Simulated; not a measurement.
# ErHg, PBE with spin-orbit coupling: a self-consistent calculation at fixed positions

Program: an electronic-structure code (development build), plane waves with its own PAW datasets. The cell is a known structure type with other elements put in, then strained and with its atoms displaced. It was generated, and needn't be a real material.

## Input

Lengths are in Å, energies in eV and positions fractional. Keys for the starting density, mixing and convergence are left out.

```yaml
crystal:
  lattice:
    - [3.614424, -0.008204, -0.023967]
    - [-0.008204, 3.594289, 0.033896]
    - [-0.023967, 0.033896, 3.63945]
  atoms:
    - { symbol: Er, position: [0.994013, 0.013805, 0.965785], spin: 3, spin_axis: [-0.08091, -0.31791, 0.94466] }
    - { symbol: Hg, position: [0.487315, 0.477503, 0.554435] }
kpoints:
  mp_grid: { grid: [5, 5, 5], shift: [0.0, 0.0, 0.0] }
magnetization:
  noncollinear: true
  spin_orbit: true
scf:
  occupations: { method: fermi_dirac }
hamiltonian:
  pseudopotentials: { kind: paw_fr }
  xc: pbe
basis:
  ecutwfc: 420
```

## Result

- Free energy: -25956.4786 eV per cell, -12978.2393 eV per atom (its zero depends on the PAW datasets)
- Energy extrapolated to zero smearing: -25956.4044 eV per cell
- Valence electrons: 42
- k-points at the start of the run: 125
- Spin: spinor wavefunctions
- Total spin moment of the cell: about (-1.2, 1.2, 1.3) μB

Electrons near each atom are the smooth valence density's integral over a sphere (radii in Å: Er 1.40, Hg 1.40). The spheres may overlap, only waves up to 11 Å⁻¹ are summed, and the values aren't ionic charges. The spin moments are the program's own, under a smooth weight round each atom that overlaps its neighbours', so an atom can show some of a neighbour's spin and they needn't add up to the total.

| Atom | Electrons | Spin moment (x, y, z), μB |
|---|---|---|
| Er 1 | 19.97 | -1.17, 1.11, 1.28 |
| Hg 2 | 18.77 | 0.00, 0.00, 0.00 |

Long-wave Fourier components of the smooth valence density, as the integral over the cell of the density times exp(-iG·r), in electrons:

| h k l | d, Å | Re | Im |
|---|---|---|---|
| 0 0 1 | 3.639 | 2.25 | 8.32 |
| 1 0 0 | 3.614 | 1.82 | -0.54 |
| 0 1 0 | 3.594 | 1.87 | -3.42 |
| 1 0 -1 | 2.581 | 22.6 | 2.13 |
| 0 1 1 | 2.581 | 23.5 | -0.49 |
| 1 -1 0 | 2.554 | 23.4 | 0.94 |
| 1 0 1 | 2.547 | 22.7 | 0.45 |
| 1 1 0 | 2.543 | 23.2 | 1.70 |
| 0 1 -1 | 2.533 | 21.6 | 1.11 |
| 1 -1 -1 | 2.113 | 2.92 | -3.29 |
| 1 1 1 | 2.088 | 2.55 | 2.77 |
| 1 1 -1 | 2.080 | 3.54 | -7.14 |
| 1 -1 1 | 2.069 | 2.70 | 6.73 |
| 0 0 2 | 1.819 | 13.3 | -0.35 |

This state isn't known to be the ground state. An open f shell has many self-consistent states, and a run often ends in a higher one.
